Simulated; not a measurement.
# Ti4O6, r2SCAN: a self-consistent calculation at fixed positions

Program: an electronic-structure code (development build), plane waves with its own PAW datasets. The cell matches entry 1010582 of the Crystallography Open Database, at 1.000 times its volume per atom.

## Input

Lengths are in Å, energies in eV and positions fractional. Keys for the starting density, mixing and convergence are left out.

```yaml
crystal:
  lattice:
    - [5.42, 0.0, 0.0]
    - [2.96542, 4.53682, 0.0]
    - [2.96542, 1.6044, 4.24365]
  atoms:
    - { symbol: Ti, position: [0.1, 0.1, 0.1], spin: -1.0 }
    - { symbol: Ti, position: [0.4, 0.4, 0.4], spin: -1.0 }
    - { symbol: Ti, position: [0.9, 0.9, 0.9], spin: -1.0 }
    - { symbol: Ti, position: [0.6, 0.6, 0.6], spin: 1.0 }
    - { symbol: O, position: [0.7, 0.8, 0.25] }
    - { symbol: O, position: [0.25, 0.7, 0.8] }
    - { symbol: O, position: [0.8, 0.25, 0.7] }
    - { symbol: O, position: [0.3, 0.2, 0.75] }
    - { symbol: O, position: [0.75, 0.3, 0.2] }
    - { symbol: O, position: [0.2, 0.75, 0.3] }
kpoints:
  mp_grid: { grid: [4, 4, 4], shift: [0.0, 0.0, 0.0] }
magnetization:
  spin_polarized: true
scf:
  occupations: { method: methfessel_paxton, width: 0.0113 }
hamiltonian:
  pseudopotentials: { kind: paw }
  xc: r2scan
basis:
  ecutwfc: 500
```

## Result

- Free energy: -13414.0272 eV per cell, -1341.4027 eV per atom (its zero depends on the PAW datasets)
- Energy extrapolated to zero smearing: -13414.0272 eV per cell
- Valence electrons: 84
- k-points at the start of the run: 14
- Spin: collinear
- Total spin moment of the cell: about 0.0 μB

Electrons near each atom are the smooth valence density's integral over a sphere (radii in Å: Ti 1.40, O 0.95). The spheres may overlap, only waves up to 11 Å⁻¹ are summed, and the values aren't ionic charges. The spin moments are the program's own, from other spheres that don't overlap.

| Atom | Electrons | Spin moment, μB |
|---|---|---|
| Ti 1 | 15.62 | 0.07 |
| Ti 2 | 15.62 | -0.07 |
| Ti 3 | 15.62 | -0.07 |
| Ti 4 | 15.62 | 0.07 |
| O 5 | 6.41 | 0.00 |
| O 6 | 6.41 | 0.00 |
| O 7 | 6.41 | 0.00 |
| O 8 | 6.41 | 0.00 |
| O 9 | 6.41 | 0.00 |
| O 10 | 6.41 | 0.00 |

Long-wave Fourier components of the smooth valence density, as its integral over the cell times exp(-iG·r), in electrons:

| h k l | d, Å | Re | Im |
|---|---|---|---|
| 0 1 1 | 3.732 | 19.7 | 0.00 |
| 1 0 1 | 3.732 | 19.7 | 0.00 |
| 1 1 0 | 3.732 | 19.7 | 0.00 |
| 1 1 2 | 2.704 | -29.3 | 0.00 |
| 1 2 1 | 2.704 | -29.3 | 0.00 |
| 2 1 1 | 2.704 | -29.3 | 0.00 |
| 0 1 -1 | 2.579 | 17.3 | 0.00 |
| 1 0 -1 | 2.579 | 17.3 | 0.00 |
| 1 -1 0 | 2.579 | 17.3 | 0.00 |
| 2 2 2 | 2.264 | -40.4 | 0.00 |
| 0 2 1 | 2.241 | 8.70 | 0.00 |
| 1 0 2 | 2.241 | 8.70 | 0.00 |
| 0 1 2 | 2.241 | -8.70 | 0.00 |
| 1 2 0 | 2.241 | -8.70 | 0.00 |

This state isn't known to be the ground state.
